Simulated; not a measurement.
# Au4Tm2In2, PBE: a self-consistent calculation at fixed positions

Program: an electronic-structure code (development build), plane waves with its own PAW datasets. The cell is strained, with displaced atoms. It was generated, and needn't be a real material.

## Input

Lengths are in Å, energies in eV and positions fractional. Keys for the starting density, mixing and convergence are left out.

```yaml
crystal:
  lattice:
    - [-3.453126, 7.043114, 3.516595]
    - [3.416421, 0.026932, 3.426026]
    - [3.439616, 3.512934, 0.003737]
  atoms:
    - { symbol: Au, position: [0.125486, 0.412787, 0.244401] }
    - { symbol: Au, position: [0.615636, 0.838204, 0.322683] }
    - { symbol: Au, position: [0.323693, 0.124761, 0.761383] }
    - { symbol: Au, position: [0.885755, 0.60289, 0.750955] }
    - { symbol: Tm, position: [0.266876, 0.720399, 0.565185], spin: 2.0 }
    - { symbol: Tm, position: [0.781126, 0.286962, 0.465853], spin: 2.0 }
    - { symbol: In, position: [0.973717, 0.966072, 0.006883] }
    - { symbol: In, position: [0.513755, 0.465074, 0.050729] }
kpoints:
  mp_grid: { grid: [3, 4, 5], shift: [0.5, 0.0, 0.5] }
magnetization:
  spin_polarized: true
scf:
  occupations: { method: fermi_dirac }
hamiltonian:
  pseudopotentials: { kind: paw }
  xc: pbe
basis:
  ecutwfc: 420
```

## Result

- Free energy: -89620.0533 eV per cell, -11202.5067 eV per atom (its zero depends on the PAW datasets)
- Energy extrapolated to zero smearing: -89619.8031 eV per cell
- Valence electrons: 148
- k-points at the start of the run: 31
- Spin: collinear
- Total spin moment of the cell: about 2.8 μB

Electrons near each atom are the smooth valence density's integral over a sphere (radii in Å: Au 1.40, Tm 1.40, In 1.40). The spheres may overlap, only waves up to 11 Å⁻¹ are summed, and the values aren't ionic charges. The spin moments are the program's own, from other spheres that don't overlap.

| Atom | Electrons | Spin moment, μB |
|---|---|---|
| Au 1 | 17.94 | 0.00 |
| Au 2 | 17.91 | 0.00 |
| Au 3 | 17.96 | 0.00 |
| Au 4 | 17.95 | 0.00 |
| Tm 5 | 21.06 | 1.41 |
| Tm 6 | 20.97 | 1.38 |
| In 7 | 11.56 | 0.00 |
| In 8 | 11.43 | 0.00 |

Long-wave Fourier components of the smooth valence density, as the integral over the cell of the density times exp(-iG·r), in electrons:

| h k l | d, Å | Re | Im |
|---|---|---|---|
| 1 0 0 | 8.067 | 6.46 | -2.30 |
| 1 0 1 | 4.208 | 16.8 | 1.02 |
| 0 1 1 | 4.147 | -1.97 | 0.78 |
| 0 1 0 | 4.133 | -13.7 | 3.43 |
| 2 0 0 | 4.033 | -21.6 | 9.29 |
| 1 1 1 | 4.004 | -7.05 | 11.1 |
| 0 0 1 | 4.000 | -20.8 | 1.47 |
| 1 -1 0 | 3.963 | -16.5 | 1.74 |
| 2 0 1 | 3.510 | -3.53 | -15.9 |
| 1 1 0 | 3.446 | -2.26 | -7.21 |
| 1 -1 -1 | 3.437 | 0.07 | -9.60 |
| 2 1 1 | 3.205 | -2.96 | -1.39 |
| 1 0 -1 | 3.174 | -8.79 | -7.57 |
| 2 -1 0 | 3.170 | -5.04 | -3.30 |

This state isn't known to be the ground state. An open f shell has many self-consistent states, and a run often ends in a higher one.
